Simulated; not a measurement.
# ScBr4, a composed functional: a self-consistent calculation at fixed positions

Program: an electronic-structure code (development build), plane waves with its own PAW datasets. The system is an isolated atom, molecule or cluster in a periodic box.

## Input

Lengths are in Å, energies in eV and positions fractional. Keys for the starting density, mixing and convergence are left out.

```yaml
crystal:
  lattice:
    - [12.78126, 0.0, 0.0]
    - [0.0, 13.333688, 0.0]
    - [0.0, 0.0, 11.615848]
  atoms:
    - { symbol: Sc, position: [0.500151567, 0.499051608, 0.502307399], spin: 1.0 }
    - { symbol: Br, position: [0.64157569, 0.399615154, 0.380177239] }
    - { symbol: Br, position: [0.401455516, 0.330103341, 0.542095755] }
    - { symbol: Br, position: [0.35842431, 0.600427757, 0.619822761] }
    - { symbol: Br, position: [0.601651319, 0.669896659, 0.459671277] }
kpoints:
  mp_grid: { grid: [1, 1, 1], shift: [0.0, 0.0, 0.0] }
magnetization:
  spin_polarized: true
scf:
  occupations: { method: fermi_dirac, width: 0.0517 }
hamiltonian:
  pseudopotentials: { kind: paw }
  xc: { exchange: r2scan, correlation: pbe }
basis:
  ecutwfc: 500
```

## Result

- Free energy: -13315.2405 eV per cell, -2663.0481 eV per atom (its zero depends on the PAW datasets)
- Energy extrapolated to zero smearing: -13315.2352 eV per cell
- Valence electrons: 39
- k-points at the start of the run: 1
- Spin: collinear
- Total spin moment of the cell: about 1.0 μB

Electrons near each atom are the smooth valence density's integral over a sphere (radii in Å: Sc 1.40, Br 1.40). The spheres may overlap, only waves up to 11 Å⁻¹ are summed, and the values aren't ionic charges. The spin moments are the program's own, from other spheres that don't overlap.

| Atom | Electrons | Spin moment, μB |
|---|---|---|
| Sc 1 | 9.22 | -0.03 |
| Br 2 | 6.01 | 0.20 |
| Br 3 | 6.02 | 0.18 |
| Br 4 | 6.01 | 0.18 |
| Br 5 | 6.00 | 0.21 |

Long-wave Fourier components of the smooth valence density, as its integral over the cell times exp(-iG·r), in electrons:

| h k l | d, Å | Re | Im |
|---|---|---|---|
| 0 1 0 | 13.334 | -27.7 | -0.06 |
| 1 0 0 | 12.781 | -29.6 | 0.11 |
| 0 0 1 | 11.616 | -32.8 | 0.22 |
| 1 1 0 | 9.227 | 20.6 | 0.07 |
| 1 -1 0 | 9.227 | 22.1 | -0.17 |
| 0 1 1 | 8.758 | 20.9 | -0.13 |
| 0 1 -1 | 8.758 | 25.5 | 0.21 |
| 1 0 1 | 8.596 | 34.2 | -0.33 |
| 1 0 -1 | 8.596 | 16.7 | 0.10 |
| 1 1 1 | 7.225 | -21.7 | 0.11 |
| 1 1 -1 | 7.225 | -11.2 | -0.20 |
| 1 -1 1 | 7.225 | -27.5 | 0.34 |
| 1 -1 -1 | 7.225 | -13.3 | -0.02 |
| 0 2 0 | 6.667 | 6.33 | 0.11 |

This state isn't known to be the ground state.
